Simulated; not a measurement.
# Pd3ScSi, PBEsol +U: a self-consistent calculation at fixed positions

Program: an electronic-structure code (development build), plane waves with its own PAW datasets. The cell is a known structure type with other elements put in, at an estimated volume. It was generated, and needn't be a real material.

## Input

Lengths are in Å, energies in eV and positions fractional. Keys for the starting density, mixing and convergence are left out.

```yaml
crystal:
  lattice:
    - [4.20485818, 0.0, 0.0]
    - [0.0, 4.20485818, 0.0]
    - [0.0, 0.0, 4.20485818]
  atoms:
    - { symbol: Pd, position: [0.0, 0.5, 0.5] }
    - { symbol: Pd, position: [0.5, 0.0, 0.5] }
    - { symbol: Pd, position: [0.5, 0.5, 0.0] }
    - { symbol: Sc, position: [0.0, 0.0, 0.0] }
    - { symbol: Si, position: [0.5, 0.5, 0.5] }
kpoints:
  mp_grid: { grid: [4, 4, 4], shift: [0.5, 0.5, 0.5] }
magnetization:
  spin_polarized: false
scf:
  occupations: { method: fermi_dirac }
  lower_state_search: "off"
hamiltonian:
  pseudopotentials: { kind: paw }
  xc: pbesol
  hubbard:
    projectors: all-electron-ortho-atomic
    sites: [{ species: Pd, l: d, u_eff: 3.73 }]
basis:
  ecutwfc: 420
```

## Result

- Free energy: -23450.5732 eV per cell, -4690.1146 eV per atom (its zero depends on the PAW datasets)
- Energy extrapolated to zero smearing: -23450.5205 eV per cell
- Valence electrons: 69
- k-points at the start of the run: 4
- Spin: not polarised

Electrons near each atom are the smooth valence density's integral over a sphere (radii in Å: Pd 1.40, Sc 1.40, Si 1.40). The spheres may overlap, only waves up to 11 Å⁻¹ are summed, and the values aren't ionic charges.

| Atom | Electrons |
|---|---|
| Pd 1 | 17.90 |
| Pd 2 | 17.90 |
| Pd 3 | 17.90 |
| Sc 4 | 9.36 |
| Si 5 | 6.09 |

Eigenvalues of the Hubbard occupation matrices (for one spin):

- Pd 1 4d: 0.92 0.95 0.95 0.96 0.97
- Pd 2 4d: 0.92 0.95 0.95 0.96 0.97
- Pd 3 4d: 0.92 0.95 0.95 0.96 0.97

Long-wave Fourier components of the smooth valence density, as its integral over the cell times exp(-iG·r), in electrons:

| h k l | d, Å | Re | Im |
|---|---|---|---|
| 0 0 1 | 4.205 | -8.52 | 0.00 |
| 0 1 0 | 4.205 | -8.52 | 0.00 |
| 1 0 0 | 4.205 | -8.52 | 0.00 |
| 0 1 1 | 2.973 | -4.40 | 0.00 |
| 0 1 -1 | 2.973 | -4.40 | 0.00 |
| 1 0 1 | 2.973 | -4.40 | 0.00 |
| 1 0 -1 | 2.973 | -4.40 | 0.00 |
| 1 1 0 | 2.973 | -4.40 | 0.00 |
| 1 -1 0 | 2.973 | -4.40 | 0.00 |
| 1 1 1 | 2.428 | 33.2 | 0.00 |
| 1 1 -1 | 2.428 | 33.2 | 0.00 |
| 1 -1 1 | 2.428 | 33.2 | 0.00 |
| 1 -1 -1 | 2.428 | 33.2 | 0.00 |
| 0 0 2 | 2.102 | 28.3 | 0.00 |

This state isn't known to be the ground state.
